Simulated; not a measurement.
# Na2Yb2Se4Al4As4, PBE: a self-consistent calculation at fixed positions

Program: an electronic-structure code (development build), plane waves with its own PAW datasets. The cell is a stack of two films. It was generated, and needn't be a real material.

## Input

Lengths are in Å, energies in eV and positions fractional. Keys for the starting density, mixing and convergence are left out.

```yaml
crystal:
  lattice:
    - [3.914495, 0.006627, -0.038288]
    - [1.951507, -3.398848, 0.00596]
    - [-0.263179, -0.19925, 27.062292]
  atoms:
    - { symbol: Na, position: [0.031305, 0.134922, 0.102084] }
    - { symbol: Na, position: [0.635924, 0.830545, 0.354731] }
    - { symbol: Yb, position: [0.345586, 0.463004, 0.225511] }
    - { symbol: Yb, position: [0.981196, 0.191116, 0.48171] }
    - { symbol: Se, position: [0.358786, 0.471046, 0.033036] }
    - { symbol: Se, position: [0.969418, 0.189794, 0.286334] }
    - { symbol: Se, position: [0.691456, 0.808122, 0.171034] }
    - { symbol: Se, position: [0.346194, 0.487347, 0.416743] }
    - { symbol: Al, position: [0.342464, 0.726212, 0.561256] }
    - { symbol: Al, position: [0.65113, 0.090134, 0.68052] }
    - { symbol: Al, position: [0.011005, 0.407883, 0.79094] }
    - { symbol: Al, position: [0.354484, 0.723783, 0.904856] }
    - { symbol: As, position: [0.696217, 0.074114, 0.590087] }
    - { symbol: As, position: [0.990913, 0.422762, 0.702645] }
    - { symbol: As, position: [0.334319, 0.759523, 0.823099] }
    - { symbol: As, position: [0.688928, 0.082089, 0.933258] }
kpoints:
  mp_grid: { grid: [5, 5, 1], shift: [0.5, 0.0, 0.5] }
magnetization:
  spin_polarized: false
scf:
  occupations: { method: fermi_dirac }
  lower_state_search: "off"
hamiltonian:
  pseudopotentials: { kind: paw }
  xc: pbe
basis:
  ecutwfc: 420
```

## Result

- Free energy: -74023.1765 eV per cell, -4626.4485 eV per atom (its zero depends on the PAW datasets)
- Energy extrapolated to zero smearing: -74022.9590 eV per cell
- Valence electrons: 202
- k-points at the start of the run: 13
- Spin: not polarised

Electrons near each atom are the smooth valence density's integral over a sphere (radii in Å: Na 1.40, Yb 1.40, Se 1.40, Al 1.40, As 1.40). The spheres may overlap, only waves up to 11 Å⁻¹ are summed, and the values aren't ionic charges.

| Atom | Electrons |
|---|---|
| Na 1 | 8.30 |
| Na 2 | 8.35 |
| Yb 3 | 22.17 |
| Yb 4 | 22.09 |
| Se 5 | 14.68 |
| Se 6 | 15.14 |
| Se 7 | 15.22 |
| Se 8 | 15.11 |
| Al 9 | 2.42 |
| Al 10 | 2.42 |
| Al 11 | 2.33 |
| Al 12 | 2.55 |
| As 13 | 14.40 |
| As 14 | 14.51 |
| As 15 | 14.48 |
| As 16 | 14.18 |

Long-wave Fourier components of the smooth valence density, as its integral over the cell times exp(-iG·r), in electrons:

| h k l | d, Å | Re | Im |
|---|---|---|---|
| 0 0 1 | 27.056 | -10.1 | -29.6 |
| 0 0 2 | 13.528 | -5.85 | 0.34 |
| 0 0 3 | 9.019 | -17.3 | 8.50 |
| 0 0 4 | 6.764 | 19.4 | 19.6 |
| 0 0 5 | 5.411 | 7.21 | -22.7 |
| 0 0 6 | 4.509 | -4.70 | -3.45 |
| 0 0 7 | 3.865 | -2.03 | -4.70 |
| 0 1 0 | 3.402 | -7.46 | -26.2 |
| 1 0 0 | 3.397 | 0.13 | -3.20 |
| 1 1 0 | 3.388 | 20.6 | 13.2 |
| 0 0 8 | 3.382 | -26.7 | 20.3 |
| 0 1 1 | 3.381 | -10.3 | 30.8 |
| 1 0 -1 | 3.381 | -15.3 | -14.7 |
| 0 1 -1 | 3.369 | 1.93 | 8.40 |

This state isn't known to be the ground state.
